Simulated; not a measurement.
# RhLu2In8, revPBE: a self-consistent calculation at fixed positions

Program: an electronic-structure code (development build), plane waves with its own PAW datasets. The cell is a known structure type with other elements put in, then strained and with its atoms displaced. It was generated, and needn't be a real material.

## Input

Lengths are in Å, energies in eV and positions fractional. Keys for the starting density, mixing and convergence are left out.

```yaml
crystal:
  lattice:
    - [4.735915, -0.002259, -0.007704]
    - [-0.002259, 4.753197, -0.013927]
    - [-0.020217, -0.036548, 11.767332]
  atoms:
    - { symbol: Rh, position: [0.950138, 0.966459, 0.002639] }
    - { symbol: Lu, position: [0.039939, 0.964416, 0.318224] }
    - { symbol: Lu, position: [0.912763, 0.017074, 0.674855] }
    - { symbol: In, position: [0.510541, 0.927794, 0.519477] }
    - { symbol: In, position: [0.069052, 0.428802, 0.526144] }
    - { symbol: In, position: [0.470459, 0.002504, 0.14671] }
    - { symbol: In, position: [0.897181, 0.538683, 0.123735] }
    - { symbol: In, position: [0.56004, 0.991367, 0.907331] }
    - { symbol: In, position: [0.919955, 0.457176, 0.858915] }
    - { symbol: In, position: [0.543523, 0.499612, 0.309339] }
    - { symbol: In, position: [0.401858, 0.455707, 0.723943] }
kpoints:
  mp_grid: { grid: [4, 4, 2], shift: [0.0, 0.0, 0.0] }
magnetization:
  spin_polarized: false
scf:
  occupations: { method: fermi_dirac, width: 0.1072 }
  lower_state_search: "off"
hamiltonian:
  pseudopotentials: { kind: paw }
  xc: revpbe
basis:
  ecutwfc: 420
```

## Result

- Free energy: -80720.0852 eV per cell, -7338.1896 eV per atom (its zero depends on the PAW datasets)
- Energy extrapolated to zero smearing: -80719.9861 eV per cell
- Valence electrons: 171
- k-points at the start of the run: 20
- Spin: not polarised

Electrons near each atom are the smooth valence density's integral over a sphere (radii in Å: Rh 1.40, Lu 1.40, In 1.40). The spheres may overlap, only waves up to 11 Å⁻¹ are summed, and the values aren't ionic charges.

| Atom | Electrons |
|---|---|
| Rh 1 | 16.58 |
| Lu 2 | 22.81 |
| Lu 3 | 22.99 |
| In 4 | 11.55 |
| In 5 | 11.55 |
| In 6 | 11.57 |
| In 7 | 11.58 |
| In 8 | 11.90 |
| In 9 | 11.58 |
| In 10 | 11.50 |
| In 11 | 11.56 |

Long-wave Fourier components of the smooth valence density, as its integral over the cell times exp(-iG·r), in electrons:

| h k l | d, Å | Re | Im |
|---|---|---|---|
| 0 0 1 | 11.767 | -1.16 | 1.36 |
| 0 0 2 | 5.884 | -10.6 | -4.74 |
| 0 1 0 | 4.753 | 35.8 | 2.69 |
| 1 0 0 | 4.736 | 30.1 | 16.2 |
| 0 1 -1 | 4.416 | -9.99 | 6.63 |
| 1 0 -1 | 4.399 | 8.52 | 11.6 |
| 0 1 1 | 4.398 | 14.5 | -1.08 |
| 1 0 1 | 4.388 | -8.24 | 16.2 |
| 0 0 3 | 3.922 | 22.2 | 8.79 |
| 0 1 -2 | 3.708 | 8.52 | 8.88 |
| 1 0 -2 | 3.695 | -3.93 | 4.51 |
| 0 1 2 | 3.687 | 4.43 | -0.32 |
| 1 0 2 | 3.683 | 4.19 | 0.13 |
| 1 -1 0 | 3.357 | 16.7 | 8.53 |

This state isn't known to be the ground state.
